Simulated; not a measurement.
# WNdO2, PBE: a self-consistent calculation at fixed positions

Program: an electronic-structure code (development build), plane waves with its own PAW datasets. The cell is a known structure type with other elements put in, then strained and with its atoms displaced. It was generated, and needn't be a real material.

## Input

Lengths are in Å, energies in eV and positions fractional. Keys for the starting density, mixing and convergence are left out.

```yaml
crystal:
  lattice:
    - [3.345767, 0.000642, -4.2e-05]
    - [-1.672328, 2.896254, 0.000649]
    - [-0.000442, -1.929804, 5.730546]
  atoms:
    - { symbol: W, position: [0.492314, 0.978397, 0.488529], spin: 1.0 }
    - { symbol: Nd, position: [0.959137, 0.987817, 0.985384], spin: -3.0 }
    - { symbol: O, position: [0.256072, 0.505296, 0.779463], spin: 0.0 }
    - { symbol: O, position: [0.762611, 0.553621, 0.233317], spin: 0.0 }
kpoints:
  mp_grid: { grid: [6, 7, 3], shift: [0.0, 0.5, 0.5] }
magnetization:
  spin_polarized: true
scf:
  occupations: { method: fermi_dirac }
hamiltonian:
  pseudopotentials: { kind: paw }
  xc: pbe
basis:
  ecutwfc: 420
```

## Result

- Free energy: -18849.9623 eV per cell, -4712.4906 eV per atom (its zero depends on the PAW datasets)
- Energy extrapolated to zero smearing: -18849.8645 eV per cell
- Valence electrons: 40
- k-points at the start of the run: 64
- Spin: collinear
- Total spin moment of the cell: about -3.3 μB

Electrons near each atom are the smooth valence density's integral over a sphere (radii in Å: W 1.40, Nd 1.40, O 0.95). The spheres may overlap, only waves up to 11 Å⁻¹ are summed, and the values aren't ionic charges. The spin moments are the program's own, from other spheres that don't overlap.

| Atom | Electrons | Spin moment, μB |
|---|---|---|
| W 1 | 11.99 | 0.00 |
| Nd 2 | 11.98 | -2.92 |
| O 3 | 5.69 | 0.01 |
| O 4 | 5.64 | 0.00 |

Long-wave Fourier components of the smooth valence density, as its integral over the cell times exp(-iG·r), in electrons:

| h k l | d, Å | Re | Im |
|---|---|---|---|
| 0 0 1 | 5.731 | 1.16 | 0.13 |
| 0 0 2 | 2.865 | 4.85 | 2.83 |
| 1 0 0 | 2.858 | -0.62 | 1.24 |
| 1 -1 0 | 2.857 | 0.44 | 1.90 |
| 0 1 -1 | 2.856 | -3.01 | -0.16 |
| 1 0 -1 | 2.746 | 4.14 | 0.95 |
| 0 1 0 | 2.745 | 4.22 | 2.89 |
| 1 -1 1 | 2.745 | 4.24 | 0.80 |
| 1 0 1 | 2.403 | 17.2 | 1.55 |
| 1 -1 -1 | 2.402 | 17.4 | 0.78 |
| 0 1 -2 | 2.402 | 16.7 | -1.24 |
| 0 1 1 | 2.216 | -0.71 | -0.34 |
| 1 0 -2 | 2.216 | -2.90 | 0.73 |
| 1 -1 2 | 2.215 | -3.88 | 1.01 |

This state isn't known to be the ground state. An open f shell has many self-consistent states, and a run often ends in a higher one.
